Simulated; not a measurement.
# Nb3Mn3Si3, PBEsol: a self-consistent calculation at fixed positions

Program: an electronic-structure code (development build), plane waves with its own PAW datasets. The cell is strained, with displaced atoms. It was generated, and needn't be a real material.

## Input

Lengths are in Å, energies in eV and positions fractional. Keys for the starting density, mixing and convergence are left out.

```yaml
crystal:
  lattice:
    - [6.528969, 0.091311, -0.054213]
    - [-3.185407, 5.24622, -0.059537]
    - [-0.030021, -0.055403, 3.653828]
  atoms:
    - { symbol: Nb, position: [0.57988, 0.002861, 0.509761] }
    - { symbol: Nb, position: [0.422695, 0.416728, 0.49207] }
    - { symbol: Nb, position: [0.990055, 0.586662, 0.506801] }
    - { symbol: Mn, position: [0.254663, 0.018922, 0.972205] }
    - { symbol: Mn, position: [0.754133, 0.745883, 0.018854] }
    - { symbol: Mn, position: [0.005364, 0.237062, 0.991575] }
    - { symbol: Si, position: [0.333547, 0.666235, 0.996482] }
    - { symbol: Si, position: [0.676661, 0.340281, 0.98577] }
    - { symbol: Si, position: [0.01148, 0.994611, 0.51147] }
kpoints:
  mp_grid: { grid: [3, 4, 5], shift: [0.5, 0.0, 0.0] }
magnetization:
  spin_polarized: false
scf:
  occupations: { method: methfessel_paxton, width: 0.0893 }
  lower_state_search: "off"
hamiltonian:
  pseudopotentials: { kind: paw }
  xc: pbesol
basis:
  ecutwfc: 420
```

## Result

- Free energy: -26961.4537 eV per cell, -2995.7171 eV per atom (its zero depends on the PAW datasets)
- Energy extrapolated to zero smearing: -26961.4531 eV per cell
- Valence electrons: 96
- k-points at the start of the run: 31
- Spin: not polarised

Electrons near each atom are the smooth valence density's integral over a sphere (radii in Å: Nb 1.40, Mn 1.40, Si 1.40). The spheres may overlap, only waves up to 11 Å⁻¹ are summed, and the values aren't ionic charges.

| Atom | Electrons |
|---|---|
| Nb 1 | 11.41 |
| Nb 2 | 11.44 |
| Nb 3 | 11.47 |
| Mn 4 | 15.04 |
| Mn 5 | 15.02 |
| Mn 6 | 14.96 |
| Si 7 | 3.89 |
| Si 8 | 4.10 |
| Si 9 | 4.18 |

Long-wave Fourier components of the smooth valence density, as its integral over the cell times exp(-iG·r), in electrons:

| h k l | d, Å | Re | Im |
|---|---|---|---|
| 1 0 0 | 5.626 | 5.40 | 0.26 |
| 1 -1 0 | 5.484 | 8.56 | -2.51 |
| 0 1 0 | 5.288 | 6.27 | -1.38 |
| 0 0 1 | 3.652 | 11.7 | 2.07 |
| 2 -1 0 | 3.263 | -12.7 | 6.77 |
| 1 1 0 | 3.140 | -16.8 | -8.72 |
| 1 0 -1 | 3.107 | 10.9 | -1.43 |
| 1 -2 0 | 3.066 | -14.8 | -5.88 |
| 0 1 -1 | 3.050 | 11.7 | -3.71 |
| 1 -1 1 | 3.044 | 16.4 | -1.26 |
| 1 -1 -1 | 3.036 | 13.9 | 2.69 |
| 1 0 1 | 3.022 | 16.1 | 0.07 |
| 0 1 1 | 2.962 | 15.1 | 1.11 |
| 2 0 0 | 2.813 | 3.01 | 1.04 |

This state isn't known to be the ground state.
